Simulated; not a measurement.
# La2Co2O6, r2SCAN +U: a self-consistent calculation at fixed positions

Program: an electronic-structure code (development build), plane waves with its own PAW datasets. The cell matches entry 4124852 of the Crystallography Open Database, at 0.983 times its volume per atom.

## Input

Lengths are in Å, energies in eV and positions fractional. Keys for the starting density, mixing and convergence are left out.

```yaml
crystal:
  lattice:
    - [3.79834998, 0.0, 3.79834998]
    - [0.0, 3.79834998, 0.0]
    - [3.79834998, 0.0, -3.79834998]
  atoms:
    - { symbol: La, position: [0.0, 0.0, 0.0] }
    - { symbol: La, position: [0.5, 0.0, 0.5] }
    - { symbol: Co, position: [0.0, 0.5, 0.5], spin: 3.0 }
    - { symbol: Co, position: [0.5, 0.5, 0.0], spin: -3.0 }
    - { symbol: O, position: [0.25, 0.5, 0.25] }
    - { symbol: O, position: [0.75, 0.5, 0.75] }
    - { symbol: O, position: [0.25, 0.5, 0.75] }
    - { symbol: O, position: [0.75, 0.5, 0.25] }
    - { symbol: O, position: [0.0, 0.0, 0.5] }
    - { symbol: O, position: [0.5, 0.0, 0.0] }
kpoints:
  mp_grid: { grid: [4, 5, 4], shift: [0.5, 0.5, 0.5] }
magnetization:
  spin_polarized: true
scf:
  occupations: { method: fermi_dirac }
hamiltonian:
  pseudopotentials: { kind: paw }
  xc: r2scan
  hubbard:
    projectors: all-electron-ortho-atomic
    sites: [{ species: Co, l: d, u_eff: 5.21 }]
basis:
  ecutwfc: 500
```

## Result

- Free energy: -26209.2911 eV per cell, -2620.9291 eV per atom (its zero depends on the PAW datasets)
- Energy extrapolated to zero smearing: -26209.2799 eV per cell
- Valence electrons: 92
- k-points at the start of the run: 40 (the crystal's symmetry wasn't imposed)
- Spin: collinear
- Total spin moment of the cell: about -4.0 μB

Electrons near each atom are the smooth valence density's integral over a sphere (radii in Å: La 1.40, Co 1.39, O 0.95). The spheres may overlap, only waves up to 11 Å⁻¹ are summed, and the values aren't ionic charges. The spin moments are the program's own, from other spheres that don't overlap.

| Atom | Electrons | Spin moment, μB |
|---|---|---|
| La 1 | 8.14 | -0.01 |
| La 2 | 8.14 | -0.01 |
| Co 3 | 17.91 | -2.10 |
| Co 4 | 17.91 | -2.10 |
| O 5 | 5.78 | 0.09 |
| O 6 | 5.78 | 0.09 |
| O 7 | 5.78 | 0.09 |
| O 8 | 5.78 | 0.09 |
| O 9 | 5.77 | 0.10 |
| O 10 | 5.77 | 0.10 |

Long-wave Fourier components of the smooth valence density, as its integral over the cell times exp(-iG·r), in electrons:

| h k l | d, Å | Re | Im |
|---|---|---|---|
| 0 1 0 | 3.798 | -26.4 | 0.00 |
| 1 0 1 | 3.798 | -26.4 | 0.00 |
| 1 0 -1 | 3.798 | -26.4 | 0.00 |
| 0 1 1 | 3.101 | -0.04 | 0.00 |
| 0 1 -1 | 3.101 | 0.04 | 0.00 |
| 0 0 2 | 2.686 | 21.5 | 0.00 |
| 1 1 1 | 2.686 | 21.5 | 0.00 |
| 1 1 -1 | 2.686 | 21.5 | 0.00 |
| 1 -1 1 | 2.686 | 21.5 | 0.00 |
| 1 -1 -1 | 2.686 | 21.5 | 0.00 |
| 2 0 0 | 2.686 | 21.4 | 0.00 |
| 0 1 2 | 2.193 | 4.00 | 0.00 |
| 0 1 -2 | 2.193 | 4.00 | 0.00 |
| 2 1 0 | 2.193 | 4.05 | 0.00 |

This state isn't known to be the ground state.
